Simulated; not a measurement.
# K4Ge2As4, PBE: a self-consistent calculation at fixed positions

Program: an electronic-structure code (development build), plane waves with its own PAW datasets. The cell matches entry 1008520 of the Crystallography Open Database, at 1.004 times its volume per atom.

## Input

Lengths are in Å, energies in eV and positions fractional. Keys for the starting density, mixing and convergence are left out.

```yaml
crystal:
  lattice:
    - [0.0, 0.0, 6.55769]
    - [6.655835, -3.5192, 3.278845]
    - [6.655835, 3.5192, -3.278845]
  atoms:
    - { symbol: K, position: [0.337, 0.0186, 0.6926] }
    - { symbol: K, position: [0.663, 0.9814, 0.3074] }
    - { symbol: K, position: [0.163, 0.6926, 0.0186] }
    - { symbol: K, position: [0.837, 0.3074, 0.9814] }
    - { symbol: Ge, position: [0.25, 0.5, 0.5] }
    - { symbol: Ge, position: [0.75, 0.5, 0.5] }
    - { symbol: As, position: [0.3269, 0.7761, 0.4299] }
    - { symbol: As, position: [0.6731, 0.2239, 0.5701] }
    - { symbol: As, position: [0.1731, 0.4299, 0.7761] }
    - { symbol: As, position: [0.8269, 0.5701, 0.2239] }
kpoints:
  mp_grid: { grid: [4, 3, 3], shift: [0.5, 0.5, 0.5] }
magnetization:
  spin_polarized: false
scf:
  occupations: { method: fermi_dirac }
  lower_state_search: "off"
hamiltonian:
  pseudopotentials: { kind: paw }
  xc: pbe
basis:
  ecutwfc: 420
```

## Result

- Free energy: -34169.6808 eV per cell, -3416.9681 eV per atom (its zero depends on the PAW datasets)
- Energy extrapolated to zero smearing: -34169.6784 eV per cell
- Valence electrons: 124
- k-points at the start of the run: 12
- Spin: not polarised

Electrons near each atom are the smooth valence density's integral over a sphere (radii in Å: K 1.40, Ge 1.40, As 1.40). The spheres may overlap, only waves up to 11 Å⁻¹ are summed, and the values aren't ionic charges.

| Atom | Electrons |
|---|---|
| K 1 | 7.82 |
| K 2 | 7.82 |
| K 3 | 7.82 |
| K 4 | 7.82 |
| Ge 5 | 13.08 |
| Ge 6 | 13.08 |
| As 7 | 14.11 |
| As 8 | 14.11 |
| As 9 | 14.11 |
| As 10 | 14.11 |

Long-wave Fourier components of the smooth valence density, as its integral over the cell times exp(-iG·r), in electrons:

| h k l | d, Å | Re | Im |
|---|---|---|---|
| 0 1 1 | 6.656 | 33.1 | 0.00 |
| 0 0 1 | 6.222 | -35.6 | 0.00 |
| 0 1 0 | 6.222 | -35.6 | 0.00 |
| 1 0 -2 | 3.892 | -19.7 | 0.00 |
| 1 1 1 | 3.892 | -19.7 | 0.00 |
| 1 2 0 | 3.892 | 19.7 | 0.00 |
| 1 -1 -1 | 3.892 | 19.7 | 0.00 |
| 0 1 2 | 3.754 | -24.8 | 0.00 |
| 0 2 1 | 3.754 | -24.8 | 0.00 |
| 0 1 -1 | 3.519 | -14.8 | 0.00 |
| 0 2 2 | 3.328 | -35.5 | 0.00 |
| 2 1 -1 | 3.279 | 44.9 | 0.00 |
| 0 0 2 | 3.111 | 15.3 | 0.00 |
| 0 2 0 | 3.111 | 15.3 | 0.00 |

This state isn't known to be the ground state.
